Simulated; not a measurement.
# RhLa2Sn8, r2SCAN: a self-consistent calculation at fixed positions

Program: an electronic-structure code (development build), plane waves with its own PAW datasets. The cell is a known structure type with other elements put in, at an estimated volume. It was generated, and needn't be a real material.

## Input

Lengths are in Å, energies in eV and positions fractional. Keys for the starting density, mixing and convergence are left out.

```yaml
crystal:
  lattice:
    - [4.718322, 0.0, 0.0]
    - [0.0, 4.718322, 0.0]
    - [0.0, 0.0, 12.381678]
  atoms:
    - { symbol: Rh, position: [0.0, 0.0, 0.0] }
    - { symbol: La, position: [0.0, 0.0, 0.30704] }
    - { symbol: La, position: [0.0, 0.0, 0.69296] }
    - { symbol: Sn, position: [0.5, 0.0, 0.5] }
    - { symbol: Sn, position: [0.0, 0.5, 0.5] }
    - { symbol: Sn, position: [0.5, 0.0, 0.11944] }
    - { symbol: Sn, position: [0.0, 0.5, 0.11944] }
    - { symbol: Sn, position: [0.5, 0.0, 0.88056] }
    - { symbol: Sn, position: [0.0, 0.5, 0.88056] }
    - { symbol: Sn, position: [0.5, 0.5, 0.30563] }
    - { symbol: Sn, position: [0.5, 0.5, 0.69437] }
kpoints:
  mp_grid: { grid: [4, 4, 2], shift: [0.0, 0.0, 0.0] }
magnetization:
  spin_polarized: false
scf:
  occupations: { method: fermi_dirac }
  lower_state_search: "off"
hamiltonian:
  pseudopotentials: { kind: paw }
  xc: r2scan
basis:
  ecutwfc: 500
```

## Result

- Free energy: -67259.2125 eV per cell, -6114.4739 eV per atom (its zero depends on the PAW datasets)
- Energy extrapolated to zero smearing: -67259.1461 eV per cell
- Valence electrons: 151
- k-points at the start of the run: 12
- Spin: not polarised

Electrons near each atom are the smooth valence density's integral over a sphere (radii in Å: Rh 1.40, La 1.40, Sn 1.40). The spheres may overlap, only waves up to 11 Å⁻¹ are summed, and the values aren't ionic charges.

| Atom | Electrons |
|---|---|
| Rh 1 | 16.36 |
| La 2 | 8.27 |
| La 3 | 8.27 |
| Sn 4 | 12.24 |
| Sn 5 | 12.24 |
| Sn 6 | 12.28 |
| Sn 7 | 12.28 |
| Sn 8 | 12.28 |
| Sn 9 | 12.28 |
| Sn 10 | 12.25 |
| Sn 11 | 12.25 |

Long-wave Fourier components of the smooth valence density, as its integral over the cell times exp(-iG·r), in electrons:

| h k l | d, Å | Re | Im |
|---|---|---|---|
| 0 0 1 | 12.382 | 12.5 | 0.00 |
| 0 0 2 | 6.191 | 11.6 | 0.00 |
| 0 1 0 | 4.718 | 6.12 | 0.00 |
| 1 0 0 | 4.718 | 6.12 | 0.00 |
| 0 1 1 | 4.409 | 16.3 | 0.00 |
| 0 1 -1 | 4.409 | 16.3 | 0.00 |
| 1 0 1 | 4.409 | 16.3 | 0.00 |
| 1 0 -1 | 4.409 | 16.3 | 0.00 |
| 0 0 3 | 4.127 | -4.42 | 0.00 |
| 0 1 2 | 3.753 | 19.2 | 0.00 |
| 0 1 -2 | 3.753 | 19.2 | 0.00 |
| 1 0 2 | 3.753 | 19.2 | 0.00 |
| 1 0 -2 | 3.753 | 19.2 | 0.00 |
| 1 1 0 | 3.336 | -14.6 | 0.00 |

This state isn't known to be the ground state.
